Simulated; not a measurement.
# Ag2Be4, r2SCAN: a self-consistent calculation at fixed positions

Program: an electronic-structure code (development build), plane waves with its own PAW datasets. The cell is strained, with displaced atoms. It was generated, and needn't be a real material.

## Input

Lengths are in Å, energies in eV and positions fractional. Keys for the starting density, mixing and convergence are left out.

```yaml
crystal:
  lattice:
    - [-0.012034, 3.245553, 3.279096]
    - [3.174505, 0.005223, 3.261839]
    - [3.139728, 3.193519, 0.039999]
  atoms:
    - { symbol: Ag, position: [0.982161, 0.034712, 0.974055] }
    - { symbol: Ag, position: [0.252897, 0.285922, 0.189444] }
    - { symbol: Be, position: [0.625901, 0.617627, 0.637186] }
    - { symbol: Be, position: [0.108166, 0.651338, 0.60802] }
    - { symbol: Be, position: [0.637759, 0.610162, 0.119658] }
    - { symbol: Be, position: [0.641155, 0.124421, 0.605004] }
kpoints:
  mp_grid: { grid: [5, 5, 5], shift: [0.5, 0.5, 0.5] }
magnetization:
  spin_polarized: false
scf:
  occupations: { method: methfessel_paxton, width: 0.0115 }
  lower_state_search: "off"
hamiltonian:
  pseudopotentials: { kind: paw }
  xc: r2scan
basis:
  ecutwfc: 500
```

## Result

- Free energy: -15580.8070 eV per cell, -2596.8012 eV per atom (its zero depends on the PAW datasets)
- Energy extrapolated to zero smearing: -15580.8070 eV per cell
- Valence electrons: 46
- k-points at the start of the run: 63
- Spin: not polarised

Electrons near each atom are the smooth valence density's integral over a sphere (radii in Å: Ag 1.40, Be 1.31). The spheres may overlap, only waves up to 11 Å⁻¹ are summed, and the values aren't ionic charges.

| Atom | Electrons |
|---|---|
| Ag 1 | 18.34 |
| Ag 2 | 18.33 |
| Be 3 | 2.11 |
| Be 4 | 2.07 |
| Be 5 | 2.11 |
| Be 6 | 2.09 |

Long-wave Fourier components of the smooth valence density, as its integral over the cell times exp(-iG·r), in electrons:

| h k l | d, Å | Re | Im |
|---|---|---|---|
| 1 0 0 | 3.737 | 13.0 | -11.3 |
| 1 1 1 | 3.718 | 11.2 | 13.7 |
| 0 1 0 | 3.711 | 9.53 | -15.8 |
| 0 0 1 | 3.657 | 18.1 | -9.72 |
| 1 1 0 | 3.250 | 0.48 | 1.80 |
| 1 0 1 | 3.216 | 0.18 | -1.12 |
| 0 1 1 | 3.163 | -0.13 | -2.76 |
| 2 1 1 | 2.307 | 19.7 | 2.79 |
| 1 2 1 | 2.275 | 19.4 | -2.44 |
| 1 -1 0 | 2.272 | 18.9 | 5.09 |
| 0 1 -1 | 2.266 | 17.1 | -9.19 |
| 1 0 -1 | 2.258 | 18.7 | -4.29 |
| 1 1 2 | 2.239 | 17.8 | 6.90 |
| 2 2 1 | 1.964 | 7.19 | -8.43 |

This state isn't known to be the ground state.
